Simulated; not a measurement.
# Pb2Cs2I4Br2, r2SCAN: a self-consistent calculation at fixed positions

Program: an electronic-structure code (development build), plane waves with its own PAW datasets. The cell is a slab in vacuum. It was generated, and needn't be a real material.

## Input

Lengths are in Å, energies in eV and positions fractional. Keys for the starting density, mixing and convergence are left out.

```yaml
crystal:
  lattice:
    - [16.10211, 0.0, 0.0]
    - [-0.126917, 5.350835, 0.0]
    - [0.0, 0.0, 14.096331]
  atoms:
    - { symbol: Pb, position: [0.996212, 0.474458, 0.340655] }
    - { symbol: Pb, position: [0.489852, 0.529593, 0.330033] }
    - { symbol: Cs, position: [0.249386, 0.510941, 0.068438] }
    - { symbol: Cs, position: [0.758101, 0.489591, 0.203355] }
    - { symbol: I, position: [0.147154, 0.900865, 0.32344] }
    - { symbol: I, position: [0.65221, 0.98737, 0.344742] }
    - { symbol: I, position: [0.867057, 0.978243, 0.35819] }
    - { symbol: I, position: [0.354638, 0.018352, 0.359029] }
    - { symbol: Br, position: [0.022025, 0.494051, 0.128415] }
    - { symbol: Br, position: [0.503377, 0.446426, 0.142224] }
kpoints:
  mp_grid: { grid: [2, 4, 1], shift: [0.5, 0.0, 0.0] }
magnetization:
  spin_polarized: false
scf:
  occupations: { method: fermi_dirac }
  lower_state_search: "off"
hamiltonian:
  pseudopotentials: { kind: paw }
  xc: r2scan
basis:
  ecutwfc: 500
```

## Result

- Free energy: -70920.5588 eV per cell, -7092.0559 eV per atom (its zero depends on the PAW datasets)
- Energy extrapolated to zero smearing: -70920.5586 eV per cell
- Valence electrons: 128
- k-points at the start of the run: 4
- Spin: not polarised

Electrons near each atom are the smooth valence density's integral over a sphere (radii in Å: Pb 1.40, Cs 1.40, I 1.40, Br 1.40). The spheres may overlap, only waves up to 11 Å⁻¹ are summed, and the values aren't ionic charges.

| Atom | Electrons |
|---|---|
| Pb 1 | 11.72 |
| Pb 2 | 11.76 |
| Cs 3 | 6.66 |
| Cs 4 | 6.68 |
| I 5 | 15.06 |
| I 6 | 15.10 |
| I 7 | 15.09 |
| I 8 | 15.05 |
| Br 9 | 6.03 |
| Br 10 | 6.08 |

Long-wave Fourier components of the smooth valence density, as its integral over the cell times exp(-iG·r), in electrons:

| h k l | d, Å | Re | Im |
|---|---|---|---|
| 1 0 0 | 16.098 | 1.87 | -1.76 |
| 0 0 1 | 14.096 | -32.7 | -99.3 |
| 1 0 1 | 10.605 | 2.18 | -7.56 |
| 1 0 -1 | 10.605 | -1.73 | -4.81 |
| 2 0 0 | 8.049 | 7.61 | 1.63 |
| 0 0 2 | 7.048 | -35.8 | 56.3 |
| 2 0 1 | 6.990 | -4.83 | -14.3 |
| 2 0 -1 | 6.990 | -3.08 | 1.30 |
| 1 0 2 | 6.456 | -3.28 | -6.48 |
| 1 0 -2 | 6.456 | 2.42 | -7.32 |
| 3 0 0 | 5.366 | 0.87 | -1.58 |
| 0 1 0 | 5.351 | 10.3 | 8.12 |
| 2 0 2 | 5.303 | -12.4 | 9.98 |
| 2 0 -2 | 5.303 | 1.57 | 2.39 |

This state isn't known to be the ground state.
